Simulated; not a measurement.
# Mo, PBE: a self-consistent calculation at fixed positions

Program: an electronic-structure code (development build), plane waves with its own PAW datasets. The cell is a known structure type with other elements put in, at an estimated volume. It was generated, and needn't be a real material.

## Input

Lengths are in Å, energies in eV and positions fractional. Keys for the starting density, mixing and convergence are left out.

```yaml
crystal:
  lattice:
    - [0.0, 2.017409, 2.017409]
    - [2.017409, 0.0, 2.017409]
    - [2.017409, 2.017409, 0.0]
  atoms:
    - { symbol: Mo, position: [0.0, 0.0, 0.0] }
kpoints:
  mp_grid: { grid: [8, 8, 8], shift: [0.0, 0.0, 0.0] }
magnetization:
  spin_polarized: false
scf:
  occupations: { method: gaussian, width: 0.0198 }
  lower_state_search: "off"
hamiltonian:
  pseudopotentials: { kind: paw }
  xc: pbe
basis:
  ecutwfc: 420
```

## Result

- Free energy: -4955.5756 eV per cell, -4955.5756 eV per atom (its zero depends on the PAW datasets)
- Energy extrapolated to zero smearing: -4955.5752 eV per cell
- Valence electrons: 14
- k-points at the start of the run: 29
- Spin: not polarised

Electrons near each atom are the smooth valence density's integral over a sphere (radii in Å: Mo 1.40). The spheres may overlap, only waves up to 11 Å⁻¹ are summed, and the values aren't ionic charges.

| Atom | Electrons |
|---|---|
| Mo 1 | 12.75 |

Long-wave Fourier components of the smooth valence density, as its integral over the cell times exp(-iG·r), in electrons:

| h k l | d, Å | Re | Im |
|---|---|---|---|
| 0 0 1 | 2.329 | 5.57 | 0.00 |
| 0 1 0 | 2.329 | 5.57 | 0.00 |
| 1 0 0 | 2.329 | 5.57 | 0.00 |
| 1 1 1 | 2.329 | 5.57 | 0.00 |
| 0 1 1 | 2.017 | 4.36 | 0.00 |
| 1 0 1 | 2.017 | 4.36 | 0.00 |
| 1 1 0 | 2.017 | 4.36 | 0.00 |
| 0 1 -1 | 1.427 | 1.93 | 0.00 |
| 1 0 -1 | 1.427 | 1.93 | 0.00 |
| 1 1 2 | 1.427 | 1.93 | 0.00 |
| 1 2 1 | 1.427 | 1.93 | 0.00 |
| 1 -1 0 | 1.427 | 1.93 | 0.00 |
| 2 1 1 | 1.427 | 1.93 | 0.00 |
| 0 1 2 | 1.216 | 0.93 | 0.00 |

This state isn't known to be the ground state.
